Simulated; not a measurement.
# H4O4Pb4Br4, r2SCAN: a self-consistent calculation at fixed positions

Program: an electronic-structure code (development build), plane waves with its own PAW datasets. The cell is a known structure type with other elements put in, at an estimated volume, with no exact symmetry. It was generated, and needn't be a real material.

## Input

Lengths are in Å, energies in eV and positions fractional. Keys for the starting density, mixing and convergence are left out.

```yaml
crystal:
  lattice:
    - [7.246764, -0.03456503, -0.10745916]
    - [-0.01911961, 3.95637266, -0.0180381]
    - [-0.14570629, -0.04421768, 9.83839471]
  atoms:
    - { symbol: H, position: [0.300963, 0.250495, 0.382678] }
    - { symbol: H, position: [0.204993, 0.743355, 0.882908] }
    - { symbol: H, position: [0.796391, 0.250806, 0.114765] }
    - { symbol: H, position: [0.704187, 0.745492, 0.618293] }
    - { symbol: O, position: [0.377367, 0.252654, 0.458352] }
    - { symbol: O, position: [0.121024, 0.748595, 0.963473] }
    - { symbol: O, position: [0.878253, 0.256787, 0.037303] }
    - { symbol: O, position: [0.622286, 0.75337, 0.534089] }
    - { symbol: Pb, position: [0.190801, 0.248234, 0.08445] }
    - { symbol: Pb, position: [0.310071, 0.752984, 0.58519] }
    - { symbol: Pb, position: [0.692474, 0.256832, 0.412184] }
    - { symbol: Pb, position: [0.811416, 0.738396, 0.917304] }
    - { symbol: Br, position: [0.055771, 0.753795, 0.323879] }
    - { symbol: Br, position: [0.44711, 0.258287, 0.824308] }
    - { symbol: Br, position: [0.553357, 0.757181, 0.17896] }
    - { symbol: Br, position: [0.946579, 0.247887, 0.679804] }
kpoints:
  mp_grid: { grid: [3, 5, 2], shift: [0.0, 0.5, 0.5] }
magnetization:
  spin_polarized: false
scf:
  occupations: { method: fermi_dirac }
  lower_state_search: "off"
hamiltonian:
  pseudopotentials: { kind: paw }
  xc: r2scan
basis:
  ecutwfc: 500
```

## Result

- Free energy: -61200.7360 eV per cell, -3825.0460 eV per atom (its zero depends on the PAW datasets)
- Energy extrapolated to zero smearing: -61200.7360 eV per cell
- Valence electrons: 112
- k-points at the start of the run: 15
- Spin: not polarised

Electrons near each atom are the smooth valence density's integral over a sphere (radii in Å: H 0.66, O 0.95, Pb 1.40, Br 1.40). The spheres may overlap, only waves up to 11 Å⁻¹ are summed, and the values aren't ionic charges.

| Atom | Electrons |
|---|---|
| H 1 | 1.21 |
| H 2 | 0.93 |
| H 3 | 1.02 |
| H 4 | 0.96 |
| O 5 | 5.93 |
| O 6 | 5.86 |
| O 7 | 5.89 |
| O 8 | 5.84 |
| Pb 9 | 11.89 |
| Pb 10 | 11.87 |
| Pb 11 | 11.87 |
| Pb 12 | 11.91 |
| Br 13 | 6.11 |
| Br 14 | 6.11 |
| Br 15 | 6.12 |
| Br 16 | 6.11 |

Long-wave Fourier components of the smooth valence density, as its integral over the cell times exp(-iG·r), in electrons:

| h k l | d, Å | Re | Im |
|---|---|---|---|
| 0 0 1 | 9.835 | 0.30 | -0.58 |
| 1 0 0 | 7.244 | 0.19 | -0.04 |
| 1 0 -1 | 5.917 | 21.2 | -0.23 |
| 1 0 1 | 5.752 | 21.5 | 0.39 |
| 0 0 2 | 4.917 | 27.5 | 0.76 |
| 1 0 -2 | 4.126 | 18.2 | 0.24 |
| 1 0 2 | 4.014 | -17.2 | -0.23 |
| 0 1 0 | 3.956 | -0.95 | -0.03 |
| 0 1 -1 | 3.682 | 9.61 | 0.16 |
| 0 1 1 | 3.659 | -10.9 | -0.63 |
| 2 0 0 | 3.622 | -15.1 | 0.35 |
| 1 -1 0 | 3.486 | -0.25 | -0.99 |
| 1 1 0 | 3.458 | -0.11 | -1.02 |
| 2 0 -1 | 3.432 | 14.6 | -0.28 |

This state isn't known to be the ground state.
